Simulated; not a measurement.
# S7AlP2KGe, PBE: a self-consistent calculation at fixed positions

Program: an electronic-structure code (development build), plane waves with its own PAW datasets. The cell is a crystal's, with a point defect. It was generated, and needn't be a real material.

## Input

Lengths are in Å, energies in eV and positions fractional. Keys for the starting density, mixing and convergence are left out.

```yaml
crystal:
  lattice:
    - [4.503732, 4.889316, -0.256927]
    - [4.576761, -4.954557, -0.190126]
    - [1.335654, 0.036425, -6.343711]
  atoms:
    - { symbol: S, position: [0.677905, 0.658557, 0.292876] }
    - { symbol: S, position: [0.359598, 0.310558, 0.714646] }
    - { symbol: S, position: [0.032343, 0.013194, 0.979711] }
    - { symbol: S, position: [0.858714, 0.541535, 0.856331] }
    - { symbol: S, position: [0.464066, 0.139416, 0.160613] }
    - { symbol: S, position: [0.176372, 0.530057, 0.250586] }
    - { symbol: S, position: [0.427109, 0.812489, 0.794711] }
    - { symbol: Al, position: [0.512969, 0.53676, 0.986634] }
    - { symbol: P, position: [0.972589, 0.660265, 0.084853] }
    - { symbol: P, position: [0.349633, 0.041242, 0.919752] }
    - { symbol: K, position: [0.913198, 0.082024, 0.47464] }
    - { symbol: Ge, position: [0.276609, 0.789141, 0.484734] }
kpoints:
  mp_grid: { grid: [3, 3, 3], shift: [0.5, 0.0, 0.0] }
magnetization:
  spin_polarized: false
scf:
  occupations: { method: fermi_dirac }
  lower_state_search: "off"
hamiltonian:
  pseudopotentials: { kind: paw }
  xc: pbe
basis:
  ecutwfc: 420
```

## Result

- Free energy: -14198.7728 eV per cell, -1183.2311 eV per atom (its zero depends on the PAW datasets)
- Energy extrapolated to zero smearing: -14198.7155 eV per cell
- Valence electrons: 78
- k-points at the start of the run: 14
- Spin: not polarised

Electrons near each atom are the smooth valence density's integral over a sphere (radii in Å: S 1.32, Al 1.40, P 1.39, K 1.40, Ge 1.40). The spheres may overlap, only waves up to 11 Å⁻¹ are summed, and the values aren't ionic charges.

| Atom | Electrons |
|---|---|
| S 1 | 5.31 |
| S 2 | 5.37 |
| S 3 | 5.42 |
| S 4 | 5.50 |
| S 5 | 5.41 |
| S 6 | 5.46 |
| S 7 | 5.77 |
| Al 8 | 2.13 |
| P 9 | 5.21 |
| P 10 | 5.83 |
| K 11 | 7.81 |
| Ge 12 | 12.58 |

Long-wave Fourier components of the smooth valence density, as its integral over the cell times exp(-iG·r), in electrons:

| h k l | d, Å | Re | Im |
|---|---|---|---|
| 0 1 0 | 6.615 | 5.09 | 13.4 |
| 1 0 0 | 6.501 | -0.52 | -15.1 |
| 0 0 1 | 6.270 | -1.76 | -2.21 |
| 1 0 1 | 5.038 | 2.27 | 2.60 |
| 0 1 1 | 5.028 | -1.06 | -4.02 |
| 1 -1 0 | 4.921 | -5.96 | -4.89 |
| 1 1 0 | 4.396 | 6.19 | -5.65 |
| 0 1 -1 | 4.188 | -6.88 | -8.59 |
| 1 1 1 | 4.126 | -11.5 | 2.01 |
| 1 0 -1 | 4.124 | -2.73 | 9.27 |
| 1 -1 1 | 3.899 | 8.33 | -10.7 |
| 1 -1 -1 | 3.844 | 4.42 | -12.2 |
| 0 2 0 | 3.308 | -2.45 | -7.53 |
| 2 0 0 | 3.250 | -2.87 | 13.8 |

This state isn't known to be the ground state.
